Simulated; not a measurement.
# Sb2Zr6Fe, PBE: a self-consistent calculation at fixed positions

Program: an electronic-structure code (development build), plane waves with its own PAW datasets. The cell is a known structure type with other elements put in, then strained and with its atoms displaced. It was generated, and needn't be a real material.

## Input

Lengths are in Å, energies in eV and positions fractional. Keys for the starting density, mixing and convergence are left out.

```yaml
crystal:
  lattice:
    - [7.472083, -0.077428, -0.042512]
    - [-3.803096, 6.614444, 0.161413]
    - [-0.019887, 0.075709, 3.539628]
  atoms:
    - { symbol: Sb, position: [0.335542, 0.665539, 0.519361] }
    - { symbol: Sb, position: [0.667844, 0.329098, 0.507964] }
    - { symbol: Zr, position: [0.596125, 0.999893, 0.976569] }
    - { symbol: Zr, position: [0.400385, 0.403351, 0.018228] }
    - { symbol: Zr, position: [0.005608, 0.599089, 0.001593] }
    - { symbol: Zr, position: [0.236874, 0.996616, 0.483151] }
    - { symbol: Zr, position: [0.754921, 0.745635, 0.525185] }
    - { symbol: Zr, position: [0.999226, 0.247989, 0.505265] }
    - { symbol: Fe, position: [0.997749, 0.995782, 0.997848] }
kpoints:
  mp_grid: { grid: [3, 3, 5], shift: [0.0, 0.5, 0.5] }
magnetization:
  spin_polarized: false
scf:
  occupations: { method: fermi_dirac }
  lower_state_search: "off"
hamiltonian:
  pseudopotentials: { kind: paw }
  xc: pbe
basis:
  ecutwfc: 420
```

## Result

- Free energy: -42556.3372 eV per cell, -4728.4819 eV per atom (its zero depends on the PAW datasets)
- Energy extrapolated to zero smearing: -42556.1946 eV per cell
- Valence electrons: 118
- k-points at the start of the run: 23
- Spin: not polarised

Electrons near each atom are the smooth valence density's integral over a sphere (radii in Å: Sb 1.40, Zr 1.40, Fe 1.40). The spheres may overlap, only waves up to 11 Å⁻¹ are summed, and the values aren't ionic charges.

| Atom | Electrons |
|---|---|
| Sb 1 | 13.57 |
| Sb 2 | 13.55 |
| Zr 3 | 10.16 |
| Zr 4 | 10.17 |
| Zr 5 | 10.18 |
| Zr 6 | 10.29 |
| Zr 7 | 10.27 |
| Zr 8 | 10.25 |
| Fe 9 | 16.19 |

Long-wave Fourier components of the smooth valence density, as its integral over the cell times exp(-iG·r), in electrons:

| h k l | d, Å | Re | Im |
|---|---|---|---|
| 0 1 0 | 6.570 | 5.51 | 0.53 |
| 1 -1 0 | 6.551 | 5.76 | -0.06 |
| 1 0 0 | 6.439 | 6.52 | -0.11 |
| 1 -2 0 | 3.812 | 16.3 | -0.82 |
| 1 1 0 | 3.746 | 17.6 | 1.62 |
| 2 -1 0 | 3.735 | 17.4 | -2.31 |
| 0 0 1 | 3.537 | -7.48 | 2.68 |
| 0 2 0 | 3.285 | 6.51 | 0.00 |
| 2 -2 0 | 3.276 | 7.53 | -1.10 |
| 2 0 0 | 3.219 | 6.95 | -0.44 |
| 0 1 1 | 3.171 | 9.04 | 0.84 |
| 1 -1 -1 | 3.153 | 12.4 | 1.25 |
| 1 0 1 | 3.115 | 8.24 | -1.04 |
| 1 0 -1 | 3.085 | 12.2 | 0.36 |

This state isn't known to be the ground state.
